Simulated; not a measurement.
# LuCd, a composed functional: a self-consistent calculation at fixed positions

Program: an electronic-structure code (development build), plane waves with its own PAW datasets. The cell is a known structure type with other elements put in, then strained and with its atoms displaced. It was generated, and needn't be a real material.

## Input

Lengths are in Å, energies in eV and positions fractional. Keys for the starting density, mixing and convergence are left out.

```yaml
crystal:
  lattice:
    - [3.856877, -0.044502, 0.0158]
    - [-0.044502, 3.828174, 0.031491]
    - [0.0158, 0.031491, 3.672419]
  atoms:
    - { symbol: Lu, position: [0.99341, 0.011252, 0.979226] }
    - { symbol: Cd, position: [0.454466, 0.484107, 0.489926] }
kpoints:
  mp_grid: { grid: [5, 5, 5], shift: [0.5, 0.0, 0.0] }
magnetization:
  spin_polarized: false
scf:
  occupations: { method: gaussian, width: 0.0332 }
  lower_state_search: "off"
hamiltonian:
  pseudopotentials: { kind: paw }
  xc: { exchange: r2scan, correlation: pbe }
basis:
  ecutwfc: 500
```

## Result

- Free energy: -23009.6297 eV per cell, -11504.8148 eV per atom (its zero depends on the PAW datasets)
- Energy extrapolated to zero smearing: -23009.6291 eV per cell
- Valence electrons: 45
- k-points at the start of the run: 63
- Spin: not polarised

Electrons near each atom are the smooth valence density's integral over a sphere (radii in Å: Lu 1.40, Cd 1.40). The spheres may overlap, only waves up to 11 Å⁻¹ are summed, and the values aren't ionic charges.

| Atom | Electrons |
|---|---|
| Lu 1 | 22.67 |
| Cd 2 | 18.77 |

Long-wave Fourier components of the smooth valence density, as its integral over the cell times exp(-iG·r), in electrons:

| h k l | d, Å | Re | Im |
|---|---|---|---|
| 1 0 0 | 3.856 | 4.43 | -3.61 |
| 0 1 0 | 3.827 | 3.82 | -2.93 |
| 0 0 1 | 3.672 | 3.60 | 1.51 |
| 1 -1 0 | 2.748 | 28.5 | 4.15 |
| 1 1 0 | 2.685 | 27.4 | 4.19 |
| 0 1 1 | 2.672 | 28.1 | 2.96 |
| 1 0 1 | 2.671 | 27.2 | 6.95 |
| 1 0 -1 | 2.648 | 27.7 | 1.30 |
| 0 1 -1 | 2.627 | 27.6 | -2.69 |
| 1 -1 -1 | 2.207 | 3.68 | -1.52 |
| 1 -1 1 | 2.194 | 3.51 | 0.80 |
| 1 1 1 | 2.186 | 4.54 | -3.02 |
| 1 1 -1 | 2.149 | 3.93 | -5.32 |
| 2 0 0 | 1.928 | 19.5 | 5.79 |

This state isn't known to be the ground state.
